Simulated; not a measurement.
# PbNiF6, PBE +U: a self-consistent calculation at fixed positions

Program: an electronic-structure code (development build), plane waves with its own PAW datasets. The cell is strained, with displaced atoms. It was generated, and needn't be a real material.

## Input

Lengths are in Å, energies in eV and positions fractional. Keys for the starting density, mixing and convergence are left out.

```yaml
crystal:
  lattice:
    - [2.594284, 4.519946, -0.002319]
    - [-2.623981, 4.537091, 0.016974]
    - [-0.007382, -3.01143, 4.695189]
  atoms:
    - { symbol: Pb, position: [0.553484, 0.534607, 0.541342] }
    - { symbol: Ni, position: [0.983144, 0.995528, 0.991399], spin: 2.0 }
    - { symbol: F, position: [0.29309, 0.574852, 0.757113] }
    - { symbol: F, position: [0.85173, 0.260522, 0.738441] }
    - { symbol: F, position: [0.600072, 0.887312, 0.745835] }
    - { symbol: F, position: [0.758414, 0.360835, 0.272651] }
    - { symbol: F, position: [0.040064, 0.705027, 0.181924] }
    - { symbol: F, position: [0.382751, 0.113809, 0.253279] }
kpoints:
  mp_grid: { grid: [4, 4, 4], shift: [0.0, 0.5, 0.5] }
magnetization:
  spin_polarized: true
scf:
  occupations: { method: fermi_dirac }
hamiltonian:
  pseudopotentials: { kind: paw }
  xc: pbe
  hubbard:
    sites: [{ species: Ni, l: d, u_eff: 6.48 }]
    projectors: all-electron-ortho-atomic
basis:
  ecutwfc: 420
```

## Result

- Free energy: -22589.3735 eV per cell, -2823.6717 eV per atom (its zero depends on the PAW datasets)
- Energy extrapolated to zero smearing: -22589.3735 eV per cell
- Valence electrons: 74
- k-points at the start of the run: 32
- Spin: collinear
- Total spin moment of the cell: about 2.0 μB

Electrons near each atom are the smooth valence density's integral over a sphere (radii in Å: Pb 1.40, Ni 1.38, F 0.96). The spheres may overlap, only waves up to 11 Å⁻¹ are summed, and the values aren't ionic charges. The spin moments are the program's own, from other spheres that don't overlap.

| Atom | Electrons | Spin moment, μB |
|---|---|---|
| Pb 1 | 13.21 | 0.00 |
| Ni 2 | 17.11 | 1.76 |
| F 3 | 6.68 | 0.02 |
| F 4 | 6.85 | 0.01 |
| F 5 | 6.91 | 0.02 |
| F 6 | 6.80 | 0.01 |
| F 7 | 6.63 | 0.04 |
| F 8 | 6.65 | 0.03 |

Eigenvalues of the Hubbard occupation matrices (spin up; spin down):

- Ni 2 3d: 1.00 1.00 1.00 1.00 1.00; 0.07 0.09 1.00 1.00 1.00

Long-wave Fourier components of the smooth valence density, as its integral over the cell times exp(-iG·r), in electrons:

| h k l | d, Å | Re | Im |
|---|---|---|---|
| 0 0 1 | 4.700 | 6.96 | 3.85 |
| 0 1 0 | 4.327 | 3.39 | 0.25 |
| 1 1 -1 | 4.308 | 3.92 | 2.93 |
| 1 0 0 | 4.288 | 4.69 | 7.77 |
| 1 1 0 | 3.816 | 22.9 | -0.77 |
| 1 0 -1 | 3.807 | 27.7 | 2.04 |
| 0 1 -1 | 3.800 | 26.7 | 4.11 |
| 0 1 1 | 2.794 | 15.1 | 0.70 |
| 1 1 -2 | 2.777 | 15.0 | -0.86 |
| 1 0 1 | 2.771 | 18.5 | -7.16 |
| 1 2 -1 | 2.621 | 6.84 | -3.54 |
| 1 -1 0 | 2.609 | 5.26 | 0.45 |
| 2 1 -1 | 2.606 | -0.19 | -3.79 |
| 1 1 1 | 2.397 | 8.21 | 12.7 |

This state isn't known to be the ground state.
